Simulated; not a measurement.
# La2Mn4, PBE: a self-consistent calculation at fixed positions

Program: an electronic-structure code (development build), plane waves with its own PAW datasets. The cell is a known structure type with other elements put in, then strained and with its atoms displaced. It was generated, and needn't be a real material.

## Input

Lengths are in Å, energies in eV and positions fractional. Keys for the starting density, mixing and convergence are left out.

```yaml
crystal:
  lattice:
    - [-0.001238, 3.838938, 3.828703]
    - [3.796751, 0.030102, 3.797363]
    - [3.793089, 3.803937, 0.033764]
  atoms:
    - { symbol: La, position: [0.988852, 0.993048, 0.004295] }
    - { symbol: La, position: [0.26356, 0.249203, 0.256316] }
    - { symbol: Mn, position: [0.627587, 0.613765, 0.618691] }
    - { symbol: Mn, position: [0.133075, 0.614216, 0.623329] }
    - { symbol: Mn, position: [0.624651, 0.631341, 0.127003] }
    - { symbol: Mn, position: [0.628792, 0.129188, 0.62638] }
kpoints:
  mp_grid: { grid: [4, 4, 4], shift: [0.5, 0.5, 0.5] }
magnetization:
  spin_polarized: false
scf:
  occupations: { method: fermi_dirac }
  lower_state_search: "off"
hamiltonian:
  pseudopotentials: { kind: paw }
  xc: pbe
basis:
  ecutwfc: 420
```

## Result

- Free energy: -28092.8264 eV per cell, -4682.1377 eV per atom (its zero depends on the PAW datasets)
- Energy extrapolated to zero smearing: -28092.5975 eV per cell
- Valence electrons: 82
- k-points at the start of the run: 32
- Spin: not polarised

Electrons near each atom are the smooth valence density's integral over a sphere (radii in Å: La 1.40, Mn 1.40). The spheres may overlap, only waves up to 11 Å⁻¹ are summed, and the values aren't ionic charges.

| Atom | Electrons |
|---|---|
| La 1 | 8.44 |
| La 2 | 8.44 |
| Mn 3 | 14.50 |
| Mn 4 | 14.47 |
| Mn 5 | 14.49 |
| Mn 6 | 14.49 |

Long-wave Fourier components of the smooth valence density, as its integral over the cell times exp(-iG·r), in electrons:

| h k l | d, Å | Re | Im |
|---|---|---|---|
| 1 0 0 | 4.413 | -11.7 | 11.4 |
| 1 1 1 | 4.411 | -11.8 | -8.95 |
| 0 1 0 | 4.365 | -12.1 | 10.2 |
| 0 0 1 | 4.359 | -11.8 | 10.4 |
| 1 0 1 | 3.806 | 0.53 | 0.96 |
| 1 1 0 | 3.796 | 0.57 | 1.12 |
| 0 1 1 | 3.796 | 3.28 | 0.38 |
| 2 1 1 | 2.711 | 6.44 | -1.96 |
| 1 -1 0 | 2.689 | 6.47 | 0.47 |
| 1 1 2 | 2.686 | 6.47 | -1.30 |
| 1 2 1 | 2.685 | 6.47 | -0.67 |
| 1 0 -1 | 2.683 | 6.41 | -0.07 |
| 0 1 -1 | 2.665 | 6.32 | 1.64 |
| 2 0 1 | 2.305 | 15.5 | 13.7 |

This state isn't known to be the ground state.
